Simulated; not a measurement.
# NbPt3, r2SCAN: a self-consistent calculation at fixed positions

Program: an electronic-structure code (development build), plane waves with its own PAW datasets. The cell is a known structure type with other elements put in, at an estimated volume. It was generated, and needn't be a real material.

## Input

Lengths are in Å, energies in eV and positions fractional. Keys for the starting density, mixing and convergence are left out.

```yaml
crystal:
  lattice:
    - [3.935477, 0.0, 0.0]
    - [0.0, 3.935477, 0.0]
    - [0.0, 0.0, 3.935477]
  atoms:
    - { symbol: Nb, position: [0.0, 0.0, 0.0] }
    - { symbol: Pt, position: [0.0, 0.5, 0.5] }
    - { symbol: Pt, position: [0.5, 0.0, 0.5] }
    - { symbol: Pt, position: [0.5, 0.5, 0.0] }
kpoints:
  mp_grid: { grid: [5, 5, 5], shift: [0.0, 0.0, 0.0] }
magnetization:
  spin_polarized: false
scf:
  occupations: { method: fermi_dirac }
  lower_state_search: "off"
hamiltonian:
  pseudopotentials: { kind: paw }
  xc: r2scan
basis:
  ecutwfc: 500
```

## Result

- Free energy: -42176.2512 eV per cell, -10544.0628 eV per atom (its zero depends on the PAW datasets)
- Energy extrapolated to zero smearing: -42176.1769 eV per cell
- Valence electrons: 67
- k-points at the start of the run: 10
- Spin: not polarised

Electrons near each atom are the smooth valence density's integral over a sphere (radii in Å: Nb 1.40, Pt 1.40). The spheres may overlap, only waves up to 11 Å⁻¹ are summed, and the values aren't ionic charges.

| Atom | Electrons |
|---|---|
| Nb 1 | 11.39 |
| Pt 2 | 17.25 |
| Pt 3 | 17.25 |
| Pt 4 | 17.25 |

Long-wave Fourier components of the smooth valence density, as the integral over the cell of the density times exp(-iG·r), in electrons:

| h k l | d, Å | Re | Im |
|---|---|---|---|
| 0 0 1 | 3.936 | -4.67 | 0.00 |
| 0 1 0 | 3.936 | -4.67 | 0.00 |
| 1 0 0 | 3.936 | -4.67 | 0.00 |
| 0 1 1 | 2.783 | -3.96 | 0.00 |
| 0 1 -1 | 2.783 | -3.96 | 0.00 |
| 1 0 1 | 2.783 | -3.96 | 0.00 |
| 1 0 -1 | 2.783 | -3.96 | 0.00 |
| 1 1 0 | 2.783 | -3.96 | 0.00 |
| 1 -1 0 | 2.783 | -3.96 | 0.00 |
| 1 1 1 | 2.272 | 28.0 | 0.00 |
| 1 1 -1 | 2.272 | 28.0 | 0.00 |
| 1 -1 1 | 2.272 | 28.0 | 0.00 |
| 1 -1 -1 | 2.272 | 28.0 | 0.00 |
| 0 0 2 | 1.968 | 22.1 | 0.00 |

This state isn't known to be the ground state.
